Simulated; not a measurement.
# S2HoRb, PBE: a self-consistent calculation at fixed positions

Program: an electronic-structure code (development build), plane waves with its own PAW datasets. The cell is a known structure type with other elements put in, then strained and with its atoms displaced. It was generated, and needn't be a real material.

## Input

Lengths are in Å, energies in eV and positions fractional. Keys for the starting density, mixing and convergence are left out.

```yaml
crystal:
  lattice:
    - [2.065179, 3.540171, 0.059295]
    - [-2.132248, 3.578893, 0.046136]
    - [-2.085113, 1.320489, 7.867844]
  atoms:
    - { symbol: S, position: [0.222211, 0.526402, 0.703017] }
    - { symbol: S, position: [0.786862, 0.494014, 0.305378] }
    - { symbol: Ho, position: [0.461288, 0.044108, 0.497671] }
    - { symbol: Rb, position: [0.986883, 0.022367, 0.02843] }
kpoints:
  mp_grid: { grid: [5, 5, 3], shift: [0.0, 0.5, 0.0] }
magnetization:
  spin_polarized: false
scf:
  occupations: { method: fermi_dirac }
  lower_state_search: "off"
hamiltonian:
  pseudopotentials: { kind: paw }
  xc: pbe
basis:
  ecutwfc: 420
```

## Result

- Free energy: -16394.9010 eV per cell, -4098.7253 eV per atom (its zero depends on the PAW datasets)
- Energy extrapolated to zero smearing: -16394.5444 eV per cell
- Valence electrons: 42
- k-points at the start of the run: 38
- Spin: not polarised

Electrons near each atom are the smooth valence density's integral over a sphere (radii in Å: S 1.32, Ho 1.40, Rb 1.40). The spheres may overlap, only waves up to 11 Å⁻¹ are summed, and the values aren't ionic charges.

| Atom | Electrons |
|---|---|
| S 1 | 5.25 |
| S 2 | 5.33 |
| Ho 3 | 18.80 |
| Rb 4 | 7.48 |

Long-wave Fourier components of the smooth valence density, as its integral over the cell times exp(-iG·r), in electrons:

| h k l | d, Å | Re | Im |
|---|---|---|---|
| 0 0 1 | 7.854 | -15.1 | -1.55 |
| 0 0 2 | 3.927 | 14.6 | -1.12 |
| 0 1 1 | 3.607 | -8.12 | 2.19 |
| 1 0 0 | 3.556 | -8.04 | -3.21 |
| 1 1 0 | 3.503 | -10.5 | 0.25 |
| 0 1 0 | 3.473 | 12.5 | -4.33 |
| 1 1 1 | 3.434 | 13.5 | -0.71 |
| 1 0 -1 | 3.411 | 12.5 | 4.61 |
| 0 1 2 | 3.112 | 22.2 | -6.06 |
| 1 0 1 | 3.091 | 22.5 | 2.83 |
| 1 1 -1 | 3.006 | 22.9 | -0.52 |
| 1 1 2 | 2.881 | -6.23 | -2.01 |
| 0 1 -1 | 2.870 | -6.61 | 3.84 |
| 1 0 -2 | 2.826 | -7.18 | -1.12 |

This state isn't known to be the ground state.
